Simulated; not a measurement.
# Rh2Pt4, PBEsol: a self-consistent calculation at fixed positions

Program: an electronic-structure code (development build), plane waves with its own PAW datasets. The cell is a known structure type with other elements put in, at an estimated volume. It was generated, and needn't be a real material.

## Input

Lengths are in Å, energies in eV and positions fractional. Keys for the starting density, mixing and convergence are left out.

```yaml
crystal:
  lattice:
    - [5.16881852, 0.0, 0.0]
    - [0.0, 5.16881852, 0.0]
    - [0.0, 0.0, 3.61472004]
  atoms:
    - { symbol: Rh, position: [0.0, 0.0, 0.0] }
    - { symbol: Rh, position: [0.5, 0.5, 0.5] }
    - { symbol: Pt, position: [0.3077, 0.3077, 0.0] }
    - { symbol: Pt, position: [0.1923, 0.8077, 0.5] }
    - { symbol: Pt, position: [0.6923, 0.6923, 0.0] }
    - { symbol: Pt, position: [0.8077, 0.1923, 0.5] }
kpoints:
  mp_grid: { grid: [4, 4, 5], shift: [0.5, 0.5, 0.0] }
magnetization:
  spin_polarized: false
scf:
  occupations: { method: fermi_dirac }
  lower_state_search: "off"
hamiltonian:
  pseudopotentials: { kind: paw }
  xc: pbesol
basis:
  ecutwfc: 420
```

## Result

- Free energy: -62201.7779 eV per cell, -10366.9630 eV per atom (its zero depends on the PAW datasets)
- Energy extrapolated to zero smearing: -62201.6515 eV per cell
- Valence electrons: 106
- k-points at the start of the run: 9
- Spin: not polarised

Electrons near each atom are the smooth valence density's integral over a sphere (radii in Å: Rh 1.40, Pt 1.40). The spheres may overlap, only waves up to 11 Å⁻¹ are summed, and the values aren't ionic charges.

| Atom | Electrons |
|---|---|
| Rh 1 | 17.76 |
| Rh 2 | 17.76 |
| Pt 3 | 17.46 |
| Pt 4 | 17.46 |
| Pt 5 | 17.46 |
| Pt 6 | 17.46 |

Long-wave Fourier components of the smooth valence density, as its integral over the cell times exp(-iG·r), in electrons:

| h k l | d, Å | Re | Im |
|---|---|---|---|
| 1 1 0 | 3.655 | 30.7 | 0.00 |
| 1 -1 0 | 3.655 | 30.7 | 0.00 |
| 0 1 1 | 2.962 | 5.84 | 0.00 |
| 0 1 -1 | 2.962 | 5.84 | 0.00 |
| 1 0 1 | 2.962 | 5.84 | 0.00 |
| 1 0 -1 | 2.962 | 5.84 | 0.00 |
| 0 2 0 | 2.584 | -9.06 | 0.00 |
| 2 0 0 | 2.584 | -9.06 | 0.00 |
| 1 1 1 | 2.570 | -32.2 | 0.00 |
| 1 1 -1 | 2.570 | -32.2 | 0.00 |
| 1 -1 1 | 2.570 | 32.2 | 0.00 |
| 1 -1 -1 | 2.570 | 32.2 | 0.00 |
| 1 2 0 | 2.312 | 20.0 | 0.00 |
| 1 -2 0 | 2.312 | -20.0 | 0.00 |

This state isn't known to be the ground state.
